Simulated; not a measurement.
# TiFe2Sn, RPBE with spin-orbit coupling: a self-consistent calculation at fixed positions

Program: an electronic-structure code (development build), plane waves with its own PAW datasets. The cell is a crystal's, with a point defect. It was generated, and needn't be a real material.

## Input

Lengths are in Å, energies in eV and positions fractional. Keys for the starting density, mixing and convergence are left out.

```yaml
crystal:
  lattice:
    - [0.037212, 3.097782, 3.102575]
    - [3.124814, -0.006165, 3.145952]
    - [3.082957, 3.099302, 0.035691]
  atoms:
    - { symbol: Ti, position: [0.220175, 0.251922, 0.31607], spin: 1, spin_axis: [0.70521, 0.70895, 0.00816] }
    - { symbol: Fe, position: [0.712792, 0.820955, 0.702025], spin: 4, spin_axis: [0.70521, 0.70895, 0.00816] }
    - { symbol: Sn, position: [0.999874, 0.95353, 0.989351] }
    - { symbol: Fe, position: [0.439118, 0.475409, 0.594674], spin: 4, spin_axis: [0.70521, 0.70895, 0.00816] }
kpoints:
  mp_grid: { grid: [5, 5, 5], shift: [0.0, 0.5, 0.5] }
magnetization:
  noncollinear: true
  spin_orbit: true
scf:
  occupations: { method: fermi_dirac }
hamiltonian:
  pseudopotentials: { kind: paw_fr }
  xc: rpbe
basis:
  ecutwfc: 420
```

## Result

- Free energy: -17508.9418 eV per cell, -4377.2354 eV per atom (its zero depends on the PAW datasets)
- Energy extrapolated to zero smearing: -17508.8838 eV per cell
- Valence electrons: 58
- k-points at the start of the run: 125
- Spin: spinor wavefunctions
- Total spin moment of the cell: about (1.6, 1.9, -2.8) μB

Electrons near each atom are the smooth valence density's integral over a sphere (radii in Å: Ti 1.40, Fe 1.40, Sn 1.40). The spheres may overlap, only waves up to 11 Å⁻¹ are summed, and the values aren't ionic charges. The spin moments are the program's own, under a smooth weight round each atom that overlaps its neighbours', so an atom can show some of a neighbour's spin and they needn't add up to the total.

| Atom | Electrons | Spin moment (x, y, z), μB |
|---|---|---|
| Ti 1 | 11.22 | -0.18, -0.22, 0.32 |
| Fe 2 | 15.84 | 0.82, 1.00, -1.46 |
| Sn 3 | 12.76 | -0.01, -0.01, 0.01 |
| Fe 4 | 15.73 | 0.92, 1.13, -1.65 |

Long-wave Fourier components of the smooth valence density, as the integral over the cell of the density times exp(-iG·r), in electrons:

| h k l | d, Å | Re | Im |
|---|---|---|---|
| 0 1 0 | 3.612 | 1.97 | 3.74 |
| 1 1 1 | 3.603 | -0.58 | -0.38 |
| 0 0 1 | 3.547 | -8.16 | 12.0 |
| 1 0 0 | 3.545 | -3.61 | -0.64 |
| 1 1 0 | 3.106 | -0.77 | 9.60 |
| 1 0 1 | 3.102 | 2.45 | -6.18 |
| 0 1 1 | 3.084 | 0.01 | 2.78 |
| 1 2 1 | 2.217 | 27.8 | -0.08 |
| 0 1 -1 | 2.197 | 23.9 | 3.43 |
| 2 1 1 | 2.192 | 28.1 | 7.58 |
| 1 -1 0 | 2.189 | 26.8 | 7.16 |
| 1 1 2 | 2.186 | 25.1 | -2.90 |
| 1 0 -1 | 2.161 | 24.1 | 9.46 |
| 1 2 0 | 1.886 | -7.63 | -4.24 |

This state isn't known to be the ground state.
